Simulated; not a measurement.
# K2LiAlF6, a composed functional: a self-consistent calculation at fixed positions

Program: an electronic-structure code (development build), plane waves with its own PAW datasets. The cell is strained, with displaced atoms. It was generated, and needn't be a real material.

## Input

Lengths are in Å, energies in eV and positions fractional. Keys for the starting density, mixing and convergence are left out.

```yaml
crystal:
  lattice:
    - [-0.023149, 3.783597, 3.834387]
    - [3.879118, -0.080567, 3.891805]
    - [3.873195, 3.835092, -0.074643]
  atoms:
    - { symbol: K, position: [0.238027, 0.247622, 0.276984] }
    - { symbol: K, position: [0.772166, 0.750576, 0.745674] }
    - { symbol: Li, position: [0.479283, 0.510702, 0.527379] }
    - { symbol: Al, position: [0.014083, 0.008781, 0.984315] }
    - { symbol: F, position: [0.770211, 0.242859, 0.214797] }
    - { symbol: F, position: [0.264107, 0.779324, 0.212279] }
    - { symbol: F, position: [0.211823, 0.760319, 0.793588] }
    - { symbol: F, position: [0.754427, 0.229415, 0.788876] }
    - { symbol: F, position: [0.255654, 0.237285, 0.760267] }
    - { symbol: F, position: [0.760855, 0.801147, 0.20558] }
kpoints:
  mp_grid: { grid: [4, 4, 4], shift: [0.0, 0.0, 0.0] }
magnetization:
  spin_polarized: false
scf:
  occupations: { method: tetrahedron }
  lower_state_search: "off"
hamiltonian:
  pseudopotentials: { kind: paw }
  xc: { exchange: r2scan, correlation: pbe }
basis:
  ecutwfc: 500
```

## Result

- Free energy: -8706.3502 eV per cell, -870.6350 eV per atom (its zero depends on the PAW datasets)
- Valence electrons: 66
- k-points at the start of the run: 36
- Spin: not polarised

Electrons near each atom are the smooth valence density's integral over a sphere (radii in Å: K 1.40, Li 1.40, Al 1.40, F 0.96). The spheres may overlap, only waves up to 11 Å⁻¹ are summed, and the values aren't ionic charges.

| Atom | Electrons |
|---|---|
| K 1 | 7.89 |
| K 2 | 7.89 |
| Li 3 | 3.17 |
| Al 4 | 5.09 |
| F 5 | 6.83 |
| F 6 | 6.82 |
| F 7 | 6.86 |
| F 8 | 6.85 |
| F 9 | 6.83 |
| F 10 | 6.84 |

Long-wave Fourier components of the smooth valence density, as its integral over the cell times exp(-iG·r), in electrons:

| h k l | d, Å | Re | Im |
|---|---|---|---|
| 0 1 0 | 4.535 | 4.39 | -0.29 |
| 0 0 1 | 4.525 | 6.13 | 0.66 |
| 1 0 0 | 4.445 | 2.56 | -0.22 |
| 1 1 1 | 4.410 | 1.51 | 0.13 |
| 1 1 0 | 3.899 | 3.15 | 1.95 |
| 0 1 1 | 3.888 | 3.53 | 0.23 |
| 1 0 1 | 3.848 | 3.15 | 2.99 |
| 0 1 -1 | 2.787 | 2.32 | 3.53 |
| 1 0 -1 | 2.759 | 1.37 | 1.16 |
| 1 2 1 | 2.747 | 1.16 | -0.59 |
| 1 -1 0 | 2.745 | 0.83 | 0.36 |
| 1 1 2 | 2.724 | 1.55 | -0.57 |
| 2 1 1 | 2.693 | 0.61 | 2.43 |
| 1 1 -1 | 2.371 | 4.09 | 0.57 |

This state isn't known to be the ground state.
